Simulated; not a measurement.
# I2PtS2, a composed functional: a self-consistent calculation at fixed positions

Program: an electronic-structure code (development build), plane waves with its own PAW datasets. The cell is a known structure type with other elements put in, at an estimated volume. It was generated, and needn't be a real material.

## Input

Lengths are in Å, energies in eV and positions fractional. Keys for the starting density, mixing and convergence are left out.

```yaml
crystal:
  lattice:
    - [0.0, 0.0, 3.668509]
    - [4.787456, -3.617416, 1.834255]
    - [4.787456, 3.617416, -1.834255]
  atoms:
    - { symbol: I, position: [0.5, 0.692, 0.692] }
    - { symbol: I, position: [0.5, 0.308, 0.308] }
    - { symbol: Pt, position: [0.0, 0.0, 0.0] }
    - { symbol: S, position: [0.716, 0.784, 0.216] }
    - { symbol: S, position: [0.284, 0.216, 0.784] }
kpoints:
  mp_grid: { grid: [4, 2, 2], shift: [0, 0, 0] }
magnetization:
  spin_polarized: false
scf:
  occupations: { method: gaussian, width: 0.0452 }
hamiltonian:
  pseudopotentials: { kind: paw }
  xc:
    exchange: hjs_pbesol
    correlation: pbesol
    exx: { coeff: 0.207, omega: 0.272 }
basis:
  ecutwfc: 420
```

## Result

The hybrid ran on the mesh above. Its free energy and density were then corrected to a 6×3×3 mesh, by adding the change that a PBEsol run showed between the two meshes.

- Free energy: -29099.9879 eV per cell, -5819.9976 eV per atom (its zero depends on the PAW datasets)
- Valence electrons: 64
- k-points at the start of the run: 9
- Spin: not polarised

Electrons near each atom are the smooth valence density's integral over a sphere (radii in Å: I 1.40, Pt 1.40, S 1.32). The spheres may overlap, only waves up to 11 Å⁻¹ are summed, and the values aren't ionic charges.

| Atom | Electrons |
|---|---|
| I 1 | 14.89 |
| I 2 | 14.89 |
| Pt 3 | 16.99 |
| S 4 | 5.13 |
| S 5 | 5.13 |

Long-wave Fourier components of the smooth valence density, as its integral over the cell times exp(-iG·r), in electrons:

| h k l | d, Å | Re | Im |
|---|---|---|---|
| 0 0 1 | 5.772 | 7.21 | 0.00 |
| 0 1 0 | 5.772 | 7.21 | 0.00 |
| 0 1 1 | 4.787 | 2.85 | 0.00 |
| 0 1 -1 | 3.617 | 29.6 | 0.00 |
| 1 0 -1 | 3.426 | 13.9 | 0.00 |
| 1 1 0 | 3.426 | 13.9 | 0.00 |
| 1 0 0 | 3.272 | -11.0 | 0.00 |
| 1 1 -1 | 3.272 | -11.1 | 0.00 |
| 0 1 2 | 2.920 | 29.0 | 0.00 |
| 0 2 1 | 2.920 | 29.0 | 0.00 |
| 0 0 2 | 2.886 | -8.24 | 0.00 |
| 0 2 0 | 2.886 | -8.24 | 0.00 |
| 1 0 -2 | 2.701 | 22.5 | 0.00 |
| 1 1 1 | 2.701 | 22.5 | 0.00 |

This state isn't known to be the ground state.
